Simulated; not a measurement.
# GdAg2Si2, a composed functional: a self-consistent calculation at fixed positions

Program: an electronic-structure code (development build), plane waves with its own PAW datasets. The cell is a known structure type with other elements put in, at an estimated volume. It was generated, and needn't be a real material.

## Input

Lengths are in Å, energies in eV and positions fractional. Keys for the starting density, mixing and convergence are left out.

```yaml
crystal:
  lattice:
    - [0.0, 4.20622951, 0.0]
    - [4.20622951, 0.0, 0.0]
    - [2.10311426, 2.10311426, -5.5321058]
  atoms:
    - { symbol: Gd, position: [0.0, 0.0, 0.0] }
    - { symbol: Ag, position: [0.75, 0.25, 0.5] }
    - { symbol: Ag, position: [0.25, 0.75, 0.5] }
    - { symbol: Si, position: [0.375, 0.375, 0.25] }
    - { symbol: Si, position: [0.625, 0.625, 0.75] }
kpoints:
  mp_grid: { grid: [5, 5, 3], shift: [0.5, 0.5, 0.5] }
magnetization:
  spin_polarized: false
scf:
  occupations: { method: fermi_dirac }
  lower_state_search: "off"
hamiltonian:
  pseudopotentials: { kind: paw }
  xc:
    exchange: { pbe: { weight: 1.0, kappa: 1.245, mu: 0.2599 } }
    correlation: { pbe: { weight: 1.0, beta: 0.0787 } }
basis:
  ecutwfc: 420
```

## Result

- Free energy: -25916.1796 eV per cell, -5183.2359 eV per atom (its zero depends on the PAW datasets)
- Energy extrapolated to zero smearing: -25915.9056 eV per cell
- Valence electrons: 64
- k-points at the start of the run: 24
- Spin: not polarised

Electrons near each atom are the smooth valence density's integral over a sphere (radii in Å: Gd 1.40, Ag 1.40, Si 1.40). The spheres may overlap, only waves up to 11 Å⁻¹ are summed, and the values aren't ionic charges.

| Atom | Electrons |
|---|---|
| Gd 1 | 15.75 |
| Ag 2 | 18.32 |
| Ag 3 | 18.32 |
| Si 4 | 3.39 |
| Si 5 | 3.39 |

Long-wave Fourier components of the smooth valence density, as its integral over the cell times exp(-iG·r), in electrons:

| h k l | d, Å | Re | Im |
|---|---|---|---|
| 0 0 1 | 5.532 | -18.4 | 0.00 |
| 0 1 1 | 3.932 | 10.0 | 0.00 |
| 1 0 1 | 3.932 | 10.0 | 0.00 |
| 0 1 0 | 3.932 | 10.0 | 0.00 |
| 1 0 0 | 3.932 | 10.0 | 0.00 |
| 1 1 1 | 2.974 | -12.6 | 0.00 |
| 1 -1 0 | 2.974 | -12.6 | 0.00 |
| 0 1 2 | 2.773 | 11.0 | 0.00 |
| 1 0 2 | 2.773 | 11.0 | 0.00 |
| 0 1 -1 | 2.773 | 11.0 | 0.00 |
| 1 0 -1 | 2.773 | 11.0 | 0.00 |
| 0 0 2 | 2.766 | 31.7 | 0.00 |
| 1 1 0 | 2.620 | 31.8 | 0.00 |
| 1 1 2 | 2.620 | 31.8 | 0.00 |

This state isn't known to be the ground state.
